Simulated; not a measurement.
# TaAl3, a composed functional +U: a self-consistent calculation at fixed positions

Program: an electronic-structure code (development build), plane waves with its own PAW datasets. The cell is strained, with displaced atoms. It was generated, and needn't be a real material.

## Input

Lengths are in Å, energies in eV and positions fractional. Keys for the starting density, mixing and convergence are left out.

```yaml
crystal:
  lattice:
    - [9.2e-05, 3.857621, -0.02042]
    - [3.872563, 9.2e-05, 0.019055]
    - [1.915145, 1.951556, -4.277254]
  atoms:
    - { symbol: Ta, position: [0.492664, 0.471325, 0.004004] }
    - { symbol: Al, position: [0.993919, 0.118267, 0.966976] }
    - { symbol: Al, position: [0.66104, 0.254438, 0.513482] }
    - { symbol: Al, position: [0.216021, 0.773212, 0.507954] }
kpoints:
  mp_grid: { grid: [5, 5, 4], shift: [0.0, 0.0, 0.5] }
magnetization:
  spin_polarized: false
scf:
  occupations: { method: fermi_dirac, width: 0.1395 }
  lower_state_search: "off"
hamiltonian:
  pseudopotentials: { kind: paw }
  xc: { exchange: { rpw86: 0.48, pbe: 0.52 }, correlation: lyp }
  hubbard:
    projectors: all-electron-ortho-atomic
    sites: [{ species: Ta, l: d, u_eff: 5.37 }]
basis:
  ecutwfc: 420
```

## Result

- Free energy: -11577.7273 eV per cell, -2894.4318 eV per atom (its zero depends on the PAW datasets)
- Energy extrapolated to zero smearing: -11577.7145 eV per cell
- Valence electrons: 22
- k-points at the start of the run: 50
- Spin: not polarised

Electrons near each atom are the smooth valence density's integral over a sphere (radii in Å: Ta 1.40, Al 1.40). The spheres may overlap, only waves up to 11 Å⁻¹ are summed, and the values aren't ionic charges.

| Atom | Electrons |
|---|---|
| Ta 1 | 11.45 |
| Al 2 | 2.63 |
| Al 3 | 2.41 |
| Al 4 | 2.39 |

Eigenvalues of the Hubbard occupation matrices (for one spin):

- Ta 1 5d: 0.24 0.36 0.53 0.54 0.66

Long-wave Fourier components of the smooth valence density, as its integral over the cell times exp(-iG·r), in electrons:

| h k l | d, Å | Re | Im |
|---|---|---|---|
| 0 0 1 | 4.276 | 7.70 | 0.27 |
| 0 1 0 | 3.541 | -6.98 | -2.16 |
| 1 0 1 | 3.530 | -6.67 | 0.19 |
| 0 1 1 | 3.515 | -7.06 | -1.79 |
| 1 0 0 | 3.502 | -7.23 | -0.43 |
| 1 1 1 | 2.733 | 5.39 | 0.81 |
| 1 -1 0 | 2.733 | 5.39 | -0.91 |
| 1 -1 1 | 2.318 | 4.52 | -0.64 |
| 0 1 -1 | 2.307 | -4.33 | -0.96 |
| 1 0 2 | 2.304 | -4.39 | 0.01 |
| 1 1 2 | 2.304 | 4.51 | 0.79 |
| 1 1 0 | 2.302 | 4.41 | 1.01 |
| 1 -1 -1 | 2.288 | 4.40 | -0.43 |
| 0 1 2 | 2.285 | -4.25 | -0.60 |

This state isn't known to be the ground state.
